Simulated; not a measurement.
# SnSb, PBE: a self-consistent calculation at fixed positions

Program: an electronic-structure code (development build), plane waves with its own PAW datasets. The cell is a slab in vacuum. It was generated, and needn't be a real material.

## Input

Lengths are in Å, energies in eV and positions fractional. Keys for the starting density, mixing and convergence are left out.

```yaml
crystal:
  lattice:
    - [4.320922, 0.0, 0.0]
    - [-2.200792, -3.709831, 0.0]
    - [0.0, 0.0, 18.34277398]
  atoms:
    - { symbol: Sn, position: [0.674891, 0.22592, 0.53660226] }
    - { symbol: Sb, position: [0.442722, 0.70291, 0.46339774] }
kpoints:
  mp_grid: { grid: [5, 5, 1], shift: [0.0, 0.5, 0.0] }
magnetization:
  spin_polarized: false
scf:
  occupations: { method: fermi_dirac }
  lower_state_search: "off"
hamiltonian:
  pseudopotentials: { kind: paw }
  xc: pbe
efield:
  axis: 3
  dipole_correction: true
basis:
  ecutwfc: 420
```

## Result

- Free energy: -12506.7306 eV per cell, -6253.3653 eV per atom (its zero depends on the PAW datasets)
- Energy extrapolated to zero smearing: -12506.7012 eV per cell
- Valence electrons: 29
- k-points at the start of the run: 13
- Spin: not polarised

Electrons near each atom are the smooth valence density's integral over a sphere (radii in Å: Sn 1.40, Sb 1.40). The spheres may overlap, only waves up to 11 Å⁻¹ are summed, and the values aren't ionic charges.

| Atom | Electrons |
|---|---|
| Sn 1 | 12.35 |
| Sb 2 | 13.22 |

Long-wave Fourier components of the smooth valence density, as its integral over the cell times exp(-iG·r), in electrons:

| h k l | d, Å | Re | Im |
|---|---|---|---|
| 0 0 1 | 18.343 | -27.7 | -0.23 |
| 0 0 2 | 9.171 | 24.2 | 0.44 |
| 0 0 3 | 6.114 | -19.2 | -0.60 |
| 0 0 4 | 4.586 | 13.5 | 0.70 |
| 1 -1 0 | 3.752 | -9.79 | 7.37 |
| 1 0 0 | 3.716 | -14.0 | 4.87 |
| 0 1 0 | 3.710 | -1.67 | 0.47 |
| 1 -1 1 | 3.675 | 12.4 | -9.00 |
| 1 -1 -1 | 3.675 | 6.38 | -5.18 |
| 0 0 5 | 3.669 | -8.07 | -0.74 |
| 1 0 1 | 3.642 | 10.8 | -3.47 |
| 1 0 -1 | 3.642 | 16.2 | -5.87 |
| 0 1 1 | 3.636 | 5.92 | 0.51 |
| 0 1 -1 | 3.636 | -2.74 | -1.44 |

This state isn't known to be the ground state.
